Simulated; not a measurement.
# H2Cl2, a composed functional: a self-consistent calculation at fixed positions

Program: an electronic-structure code (development build), plane waves with its own PAW datasets. The cell matches entry 9016437 of the Crystallography Open Database, at 0.989 times its volume per atom.

## Input

Lengths are in Å, energies in eV and positions fractional. Keys for the starting density, mixing and convergence are left out.

```yaml
crystal:
  lattice:
    - [-2.51687663, 0.0, 2.90140637]
    - [0.0, -5.3525344, 0.0]
    - [2.51687663, 0.0, 2.90140637]
  atoms:
    - { symbol: H, position: [0.919, 0.83, 0.081] }
    - { symbol: H, position: [0.081, 0.33, 0.919] }
    - { symbol: Cl, position: [0.75, 0.0, 0.25] }
    - { symbol: Cl, position: [0.25, 0.5, 0.75] }
kpoints:
  mp_grid: { grid: [5, 4, 5], shift: [0.5, 0.5, 0.5] }
magnetization:
  spin_polarized: false
scf:
  occupations: { method: fermi_dirac }
  lower_state_search: "off"
hamiltonian:
  pseudopotentials: { kind: paw }
  xc: { exchange: { pbe: 0.59, b88: 0.41 }, correlation: pbesol }
basis:
  ecutwfc: 420
```

## Result

- Free energy: -2201.7494 eV per cell, -550.4373 eV per atom (its zero depends on the PAW datasets)
- Energy extrapolated to zero smearing: -2201.7494 eV per cell
- Valence electrons: 16
- k-points at the start of the run: 18
- Spin: not polarised

Electrons near each atom are the smooth valence density's integral over a sphere (radii in Å: H 0.66, Cl 1.28). The spheres may overlap, only waves up to 11 Å⁻¹ are summed, and the values aren't ionic charges.

| Atom | Electrons |
|---|---|
| H 1 | 0.82 |
| H 2 | 0.82 |
| Cl 3 | 6.38 |
| Cl 4 | 6.38 |

Long-wave Fourier components of the smooth valence density, as its integral over the cell times exp(-iG·r), in electrons:

| h k l | d, Å | Re | Im |
|---|---|---|---|
| 0 0 1 | 3.802 | 1.18 | 0.00 |
| 1 0 0 | 3.802 | 1.18 | 0.00 |
| 0 1 1 | 3.100 | 0.54 | -7.60 |
| 0 1 -1 | 3.100 | -0.54 | 7.60 |
| 1 1 0 | 3.100 | -0.54 | 7.60 |
| 1 -1 0 | 3.100 | 0.54 | 7.60 |
| 1 0 1 | 2.901 | 7.54 | 0.00 |
| 0 2 0 | 2.676 | 5.44 | 0.99 |
| 1 0 -1 | 2.517 | -4.79 | 0.00 |
| 1 1 -1 | 2.278 | -0.50 | 0.49 |
| 1 -1 -1 | 2.278 | 0.50 | 0.49 |
| 0 2 1 | 2.188 | -0.33 | 0.49 |
| 0 2 -1 | 2.188 | -0.33 | 0.49 |
| 1 2 0 | 2.188 | -0.33 | 0.49 |

This state isn't known to be the ground state.
